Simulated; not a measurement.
# Eu4H8, PBE: a self-consistent calculation at fixed positions

Program: an electronic-structure code (development build), plane waves with its own PAW datasets. The cell matches entry 1521434 of the Crystallography Open Database, at 1.049 times its volume per atom.

## Input

Lengths are in Å, energies in eV and positions fractional. Keys for the starting density, mixing and convergence are left out.

```yaml
crystal:
  lattice:
    - [6.339027, 0.0, 0.0]
    - [0.0, 3.85686, 0.0]
    - [0.0, 0.0, 7.31137]
  atoms:
    - { symbol: Eu, position: [0.26, 0.25, 0.3873] }
    - { symbol: Eu, position: [0.24, 0.75, 0.8873] }
    - { symbol: Eu, position: [0.76, 0.25, 0.1127] }
    - { symbol: Eu, position: [0.74, 0.75, 0.6127] }
    - { symbol: H, position: [0.0284, 0.25, 0.6785] }
    - { symbol: H, position: [0.4716, 0.75, 0.1785] }
    - { symbol: H, position: [0.5284, 0.25, 0.8215] }
    - { symbol: H, position: [0.9716, 0.75, 0.3215] }
    - { symbol: H, position: [0.1444, 0.25, 0.0721] }
    - { symbol: H, position: [0.3556, 0.75, 0.5721] }
    - { symbol: H, position: [0.6444, 0.25, 0.4279] }
    - { symbol: H, position: [0.8556, 0.75, 0.9279] }
kpoints:
  mp_grid: { grid: [3, 5, 3], shift: [0.0, 0.5, 0.5] }
magnetization:
  spin_polarized: false
scf:
  occupations: { method: fermi_dirac }
  lower_state_search: "off"
hamiltonian:
  pseudopotentials: { kind: paw }
  xc: pbe
basis:
  ecutwfc: 420
```

## Result

- Free energy: -35172.2867 eV per cell, -2931.0239 eV per atom (its zero depends on the PAW datasets)
- Energy extrapolated to zero smearing: -35170.6235 eV per cell
- Valence electrons: 76
- k-points at the start of the run: 12
- Spin: not polarised

Electrons near each atom are the smooth valence density's integral over a sphere (radii in Å: Eu 1.40, H 0.66). The spheres may overlap, only waves up to 11 Å⁻¹ are summed, and the values aren't ionic charges.

| Atom | Electrons |
|---|---|
| Eu 1 | 14.69 |
| Eu 2 | 14.69 |
| Eu 3 | 14.69 |
| Eu 4 | 14.69 |
| H 5 | 0.60 |
| H 6 | 0.60 |
| H 7 | 0.60 |
| H 8 | 0.60 |
| H 9 | 0.65 |
| H 10 | 0.65 |
| H 11 | 0.65 |
| H 12 | 0.65 |

Long-wave Fourier components of the smooth valence density, as its integral over the cell times exp(-iG·r), in electrons:

| h k l | d, Å | Re | Im |
|---|---|---|---|
| 1 0 1 | 4.790 | 2.99 | 0.00 |
| 1 0 -1 | 4.790 | 2.99 | 0.00 |
| 0 0 2 | 3.656 | 7.05 | 0.00 |
| 0 1 1 | 3.411 | -26.4 | 0.00 |
| 0 1 -1 | 3.411 | 26.4 | 0.00 |
| 2 0 0 | 3.170 | -38.0 | 0.00 |
| 1 0 2 | 3.167 | 37.4 | 0.00 |
| 1 0 -2 | 3.167 | -37.4 | 0.00 |
| 1 1 1 | 3.004 | 27.4 | 0.00 |
| 1 1 -1 | 3.004 | 27.4 | 0.00 |
| 1 -1 1 | 3.004 | -27.4 | 0.00 |
| 1 -1 -1 | 3.004 | -27.4 | 0.00 |
| 2 0 1 | 2.908 | 2.69 | 0.00 |
| 2 0 -1 | 2.908 | -2.69 | 0.00 |

This state isn't known to be the ground state.
